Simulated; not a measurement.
# EuRh2AsCr, a composed functional: a self-consistent calculation at fixed positions

Program: an electronic-structure code (development build), plane waves with its own PAW datasets. The cell is a crystal's, with a point defect. It was generated, and needn't be a real material.

## Input

Lengths are in Å, energies in eV and positions fractional. Keys for the starting density, mixing and convergence are left out.

```yaml
crystal:
  lattice:
    - [0.012531, 3.690978, 0.03045]
    - [4.030218, 0.012531, 0.069802]
    - [1.919114, 1.807146, -5.506075]
  atoms:
    - { symbol: Eu, position: [0.989748, 0.997006, 0.989442] }
    - { symbol: Rh, position: [0.797649, 0.235763, 0.491213] }
    - { symbol: Rh, position: [0.283939, 0.762046, 0.45935] }
    - { symbol: As, position: [0.431706, 0.364357, 0.256637] }
    - { symbol: Cr, position: [0.638912, 0.646864, 0.701382] }
kpoints:
  mp_grid: { grid: [5, 5, 3], shift: [0.5, 0.5, 0.0] }
magnetization:
  spin_polarized: false
scf:
  occupations: { method: fermi_dirac }
  lower_state_search: "off"
hamiltonian:
  pseudopotentials: { kind: paw }
  xc: { exchange: { b88: 0.66, rpbe: 0.34 }, correlation: pbesol }
basis:
  ecutwfc: 420
```

## Result

- Free energy: -29903.9287 eV per cell, -5980.7857 eV per atom (its zero depends on the PAW datasets)
- Energy extrapolated to zero smearing: -29903.5311 eV per cell
- Valence electrons: 80
- k-points at the start of the run: 38
- Spin: not polarised

Electrons near each atom are the smooth valence density's integral over a sphere (radii in Å: Eu 1.40, Rh 1.40, As 1.40, Cr 1.40). The spheres may overlap, only waves up to 11 Å⁻¹ are summed, and the values aren't ionic charges.

| Atom | Electrons |
|---|---|
| Eu 1 | 14.83 |
| Rh 2 | 16.94 |
| Rh 3 | 16.92 |
| As 4 | 15.02 |
| Cr 5 | 14.02 |

Long-wave Fourier components of the smooth valence density, as its integral over the cell times exp(-iG·r), in electrons:

| h k l | d, Å | Re | Im |
|---|---|---|---|
| 0 0 1 | 5.553 | -19.2 | -4.96 |
| 0 1 0 | 3.831 | -0.37 | 0.16 |
| 0 1 1 | 3.744 | -2.59 | 0.20 |
| 1 0 0 | 3.519 | -4.76 | 3.83 |
| 1 0 1 | 3.486 | -2.29 | 3.28 |
| 0 0 2 | 2.776 | 10.7 | 2.80 |
| 0 1 -1 | 2.776 | 21.2 | -2.94 |
| 1 1 1 | 2.729 | 6.73 | 0.79 |
| 1 -1 0 | 2.713 | 7.19 | 2.06 |
| 0 1 2 | 2.679 | 21.2 | 4.46 |
| 1 0 -1 | 2.635 | 21.5 | -5.43 |
| 1 0 2 | 2.593 | 29.3 | 2.84 |
| 1 1 0 | 2.485 | 25.8 | -3.25 |
| 1 -1 1 | 2.449 | 18.0 | -1.20 |

This state isn't known to be the ground state.
